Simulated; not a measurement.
# SrO6GeTePtSn2, PBE: a self-consistent calculation at fixed positions

Program: an electronic-structure code (development build), plane waves with its own PAW datasets. The cell is a stack of two films. It was generated, and needn't be a real material.

## Input

Lengths are in Å, energies in eV and positions fractional. Keys for the starting density, mixing and convergence are left out.

```yaml
crystal:
  lattice:
    - [4.854824, -0.010758, 0.017728]
    - [2.418095, 4.182519, 0.011668]
    - [0.037474, 0.006844, 10.290065]
  atoms:
    - { symbol: Sr, position: [0.842316, 0.489381, 0.247632] }
    - { symbol: O, position: [0.211376, 0.10836, 0.435431] }
    - { symbol: O, position: [0.795364, 0.87249, 0.418005] }
    - { symbol: O, position: [0.419985, 0.483527, 0.43773] }
    - { symbol: O, position: [0.837699, 0.07216, 0.086694] }
    - { symbol: O, position: [0.44219, 0.823076, 0.052109] }
    - { symbol: O, position: [0.225304, 0.420432, 0.053224] }
    - { symbol: Ge, position: [0.451396, 0.124357, 0.545189] }
    - { symbol: Te, position: [0.161921, 0.806523, 0.543646] }
    - { symbol: Pt, position: [0.71153, 0.341531, 0.932761] }
    - { symbol: Sn, position: [0.613445, 0.333773, 0.678026] }
    - { symbol: Sn, position: [0.298763, 0.030228, 0.835587] }
kpoints:
  mp_grid: { grid: [4, 4, 2], shift: [0.5, 0.0, 0.0] }
magnetization:
  spin_polarized: false
scf:
  occupations: { method: cold, width: 0.0355 }
  lower_state_search: "off"
hamiltonian:
  pseudopotentials: { kind: paw }
  xc: pbe
basis:
  ecutwfc: 420
```

## Result

- Free energy: -42780.5621 eV per cell, -3565.0468 eV per atom (its zero depends on the PAW datasets)
- Energy extrapolated to zero smearing: -42780.5617 eV per cell
- Valence electrons: 122
- k-points at the start of the run: 16
- Spin: not polarised

Electrons near each atom are the smooth valence density's integral over a sphere (radii in Å: Sr 1.40, O 0.95, Ge 1.40, Te 1.40, Pt 1.40, Sn 1.40). The spheres may overlap, only waves up to 11 Å⁻¹ are summed, and the values aren't ionic charges.

| Atom | Electrons |
|---|---|
| Sr 1 | 7.97 |
| O 2 | 5.91 |
| O 3 | 5.66 |
| O 4 | 5.85 |
| O 5 | 5.44 |
| O 6 | 5.33 |
| O 7 | 5.28 |
| Ge 8 | 14.76 |
| Te 9 | 14.99 |
| Pt 10 | 16.92 |
| Sn 11 | 12.83 |
| Sn 12 | 12.11 |

Long-wave Fourier components of the smooth valence density, as its integral over the cell times exp(-iG·r), in electrons:

| h k l | d, Å | Re | Im |
|---|---|---|---|
| 0 0 1 | 10.290 | -10.3 | 14.6 |
| 0 0 2 | 5.145 | 33.0 | -0.33 |
| 1 0 0 | 4.208 | -18.3 | -2.73 |
| 1 1 0 | 4.192 | 16.2 | -3.61 |
| 0 1 0 | 4.188 | 7.97 | -19.7 |
| 1 0 1 | 3.903 | 8.74 | 1.34 |
| 1 1 1 | 3.892 | 5.69 | -5.43 |
| 1 0 -1 | 3.888 | -1.41 | 30.8 |
| 0 1 1 | 3.881 | 1.69 | -2.45 |
| 0 1 -1 | 3.877 | -23.3 | -16.6 |
| 1 1 -1 | 3.873 | 2.35 | -29.6 |
| 0 0 3 | 3.430 | -9.23 | 4.06 |
| 1 0 2 | 3.267 | -8.10 | -9.20 |
| 1 1 2 | 3.261 | 21.2 | 6.53 |

This state isn't known to be the ground state.
